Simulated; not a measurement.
# Ru4V4, r2SCAN: a self-consistent calculation at fixed positions

Program: an electronic-structure code (development build), plane waves with its own PAW datasets. The cell is strained, with displaced atoms. It was generated, and needn't be a real material.

## Input

Lengths are in Å, energies in eV and positions fractional. Keys for the starting density, mixing and convergence are left out.

```yaml
crystal:
  lattice:
    - [6.064339, 0.016414, 0.017267]
    - [0.016414, 6.117988, 0.039823]
    - [0.008633, 0.019911, 2.995685]
  atoms:
    - { symbol: Ru, position: [0.00867, 0.997126, 0.995209] }
    - { symbol: Ru, position: [0.983167, 0.511392, 0.006407] }
    - { symbol: Ru, position: [0.502232, 0.998594, 0.987035] }
    - { symbol: Ru, position: [0.508994, 0.489372, 0.996803] }
    - { symbol: V, position: [0.245945, 0.245619, 0.487268] }
    - { symbol: V, position: [0.248544, 0.74704, 0.483718] }
    - { symbol: V, position: [0.748706, 0.249925, 0.507489] }
    - { symbol: V, position: [0.746482, 0.751051, 0.514312] }
kpoints:
  mp_grid: { grid: [3, 3, 6], shift: [0.0, 0.0, 0.5] }
magnetization:
  spin_polarized: false
scf:
  occupations: { method: gaussian, width: 0.0629 }
  lower_state_search: "off"
hamiltonian:
  pseudopotentials: { kind: paw }
  xc: r2scan
basis:
  ecutwfc: 500
```

## Result

- Free energy: -35233.0525 eV per cell, -4404.1316 eV per atom (its zero depends on the PAW datasets)
- Energy extrapolated to zero smearing: -35233.0359 eV per cell
- Valence electrons: 116
- k-points at the start of the run: 27
- Spin: not polarised

Electrons near each atom are the smooth valence density's integral over a sphere (radii in Å: Ru 1.40, V 1.40). The spheres may overlap, only waves up to 11 Å⁻¹ are summed, and the values aren't ionic charges.

| Atom | Electrons |
|---|---|
| Ru 1 | 15.34 |
| Ru 2 | 15.35 |
| Ru 3 | 15.34 |
| Ru 4 | 15.34 |
| V 5 | 12.39 |
| V 6 | 12.40 |
| V 7 | 12.48 |
| V 8 | 12.51 |

Long-wave Fourier components of the smooth valence density, as its integral over the cell times exp(-iG·r), in electrons:

| h k l | d, Å | Re | Im |
|---|---|---|---|
| 0 1 0 | 6.117 | 0.24 | 0.45 |
| 1 0 0 | 6.064 | -0.02 | 1.70 |
| 1 1 0 | 4.318 | 0.01 | -1.02 |
| 1 -1 0 | 4.295 | 0.07 | -4.04 |
| 0 2 0 | 3.059 | 5.40 | -0.24 |
| 2 0 0 | 3.032 | 5.15 | -1.50 |
| 0 0 1 | 2.995 | 5.39 | 0.51 |
| 1 2 0 | 2.737 | -0.83 | -1.25 |
| 1 -2 0 | 2.725 | 0.62 | 3.33 |
| 2 1 0 | 2.723 | -0.10 | -1.81 |
| 2 -1 0 | 2.711 | 0.33 | -2.33 |
| 0 1 1 | 2.704 | -0.25 | 1.46 |
| 1 0 1 | 2.692 | -2.46 | 0.01 |
| 1 0 -1 | 2.680 | 2.34 | 2.03 |

This state isn't known to be the ground state.
